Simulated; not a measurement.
# Eu2Pt4, PBE: a self-consistent calculation at fixed positions

Program: an electronic-structure code (development build), plane waves with its own PAW datasets. The cell matches entry 1524316 of the Crystallography Open Database, at 0.966 times its volume per atom.

## Input

Lengths are in Å, energies in eV and positions fractional. Keys for the starting density, mixing and convergence are left out.

```yaml
crystal:
  lattice:
    - [0.0, 3.82139463, 3.82139463]
    - [3.82139463, 0.0, 3.82139463]
    - [3.82139463, 3.82139463, 0.0]
  atoms:
    - { symbol: Eu, position: [0.0, 0.0, 0.0], spin: 7.0 }
    - { symbol: Eu, position: [0.25, 0.25, 0.25], spin: 7.0 }
    - { symbol: Pt, position: [0.625, 0.625, 0.625], spin: 0.0 }
    - { symbol: Pt, position: [0.125, 0.625, 0.625], spin: 0.0 }
    - { symbol: Pt, position: [0.625, 0.625, 0.125], spin: 0.0 }
    - { symbol: Pt, position: [0.625, 0.125, 0.625], spin: 0.0 }
kpoints:
  mp_grid: { grid: [4, 4, 4], shift: [0.0, 0.0, 0.0] }
magnetization:
  spin_polarized: true
scf:
  occupations: { method: fermi_dirac }
  lower_state_search: "off"
hamiltonian:
  pseudopotentials: { kind: paw }
  xc: pbe
basis:
  ecutwfc: 420
```

## Result

- Free energy: -67630.9905 eV per cell, -11271.8317 eV per atom (its zero depends on the PAW datasets)
- Energy extrapolated to zero smearing: -67630.8654 eV per cell
- Valence electrons: 106
- k-points at the start of the run: 8
- Spin: collinear
- Total spin moment of the cell: about 13.6 μB

Electrons near each atom are the smooth valence density's integral over a sphere (radii in Å: Eu 1.40, Pt 1.40). The spheres may overlap, only waves up to 11 Å⁻¹ are summed, and the values aren't ionic charges. The spin moments are the program's own, from other spheres that don't overlap.

| Atom | Electrons | Spin moment, μB |
|---|---|---|
| Eu 1 | 14.90 | 6.67 |
| Eu 2 | 14.90 | 6.67 |
| Pt 3 | 17.15 | -0.04 |
| Pt 4 | 17.15 | -0.04 |
| Pt 5 | 17.15 | -0.04 |
| Pt 6 | 17.15 | -0.04 |

Long-wave Fourier components of the smooth valence density, as its integral over the cell times exp(-iG·r), in electrons:

| h k l | d, Å | Re | Im |
|---|---|---|---|
| 0 1 0 | 4.413 | -7.31 | 7.31 |
| 1 0 0 | 4.413 | -7.31 | 7.31 |
| 1 1 1 | 4.413 | -7.31 | -7.31 |
| 0 0 1 | 4.413 | -7.31 | 7.31 |
| 1 2 1 | 2.702 | 17.4 | 0.00 |
| 2 1 1 | 2.702 | 17.4 | 0.00 |
| 0 1 -1 | 2.702 | 17.4 | 0.00 |
| 1 0 -1 | 2.702 | 17.4 | 0.00 |
| 1 1 2 | 2.702 | 17.4 | 0.00 |
| 1 -1 0 | 2.702 | 17.4 | 0.00 |
| 0 2 1 | 2.304 | 18.6 | 18.6 |
| 1 2 2 | 2.304 | 18.6 | -18.6 |
| 2 0 1 | 2.304 | 18.6 | 18.6 |
| 2 1 2 | 2.304 | 18.6 | -18.6 |

This state isn't known to be the ground state.
